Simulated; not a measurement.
# Sn4Te4, a composed functional: a self-consistent calculation at fixed positions

Program: an electronic-structure code (development build), plane waves with its own PAW datasets. The cell is strained, with displaced atoms. It was generated, and needn't be a real material.

## Input

Lengths are in Å, energies in eV and positions fractional. Keys for the starting density, mixing and convergence are left out.

```yaml
crystal:
  lattice:
    - [-3.051462, 6.225984, 3.293045]
    - [2.985278, -2.990732, 6.275387]
    - [3.092185, 3.12621, 0.014286]
  atoms:
    - { symbol: Sn, position: [0.005873, 0.988717, 0.007078] }
    - { symbol: Sn, position: [0.004972, 0.493841, 0.52192] }
    - { symbol: Sn, position: [0.498871, 0.74504, 0.74366] }
    - { symbol: Sn, position: [0.506917, 0.242956, 0.243471] }
    - { symbol: Te, position: [0.251422, 0.375699, 0.839606] }
    - { symbol: Te, position: [0.236307, 0.886172, 0.398981] }
    - { symbol: Te, position: [0.74173, 0.112082, 0.625176] }
    - { symbol: Te, position: [0.76603, 0.631801, 0.150387] }
kpoints:
  mp_grid: { grid: [3, 3, 4], shift: [0.0, 0.5, 0.5] }
magnetization:
  spin_polarized: false
scf:
  occupations: { method: fermi_dirac, width: 0.1207 }
  lower_state_search: "off"
hamiltonian:
  pseudopotentials: { kind: paw }
  xc:
    exchange: { pbe: { weight: 1.0, kappa: 0.828, mu: 0.1803 } }
    correlation: pbe
basis:
  ecutwfc: 420
```

## Result

- Free energy: -51745.6908 eV per cell, -6468.2113 eV per atom (its zero depends on the PAW datasets)
- Energy extrapolated to zero smearing: -51745.6622 eV per cell
- Valence electrons: 120
- k-points at the start of the run: 18
- Spin: not polarised

Electrons near each atom are the smooth valence density's integral over a sphere (radii in Å: Sn 1.40, Te 1.40). The spheres may overlap, only waves up to 11 Å⁻¹ are summed, and the values aren't ionic charges.

| Atom | Electrons |
|---|---|
| Sn 1 | 12.14 |
| Sn 2 | 12.10 |
| Sn 3 | 12.07 |
| Sn 4 | 12.09 |
| Te 5 | 14.12 |
| Te 6 | 14.13 |
| Te 7 | 14.11 |
| Te 8 | 14.11 |

Long-wave Fourier components of the smooth valence density, as its integral over the cell times exp(-iG·r), in electrons:

| h k l | d, Å | Re | Im |
|---|---|---|---|
| 0 1 0 | 7.504 | 2.03 | 0.99 |
| 1 0 0 | 7.266 | 1.81 | -0.42 |
| 1 -1 0 | 5.587 | 0.59 | -2.04 |
| 1 1 0 | 4.917 | -1.82 | 3.09 |
| 1 0 1 | 4.223 | 5.08 | 0.52 |
| 0 0 1 | 4.194 | -4.53 | 2.72 |
| 0 2 0 | 3.752 | 2.44 | 0.72 |
| 1 -1 1 | 3.739 | -5.47 | -3.08 |
| 0 1 1 | 3.721 | 1.32 | -1.88 |
| 2 0 0 | 3.633 | -5.71 | -2.56 |
| 1 1 1 | 3.625 | -5.29 | 0.81 |
| 0 1 -1 | 3.604 | -5.85 | 2.06 |
| 1 -2 0 | 3.521 | -5.85 | -5.36 |
| 2 -1 0 | 3.446 | 0.59 | -3.98 |

This state isn't known to be the ground state.
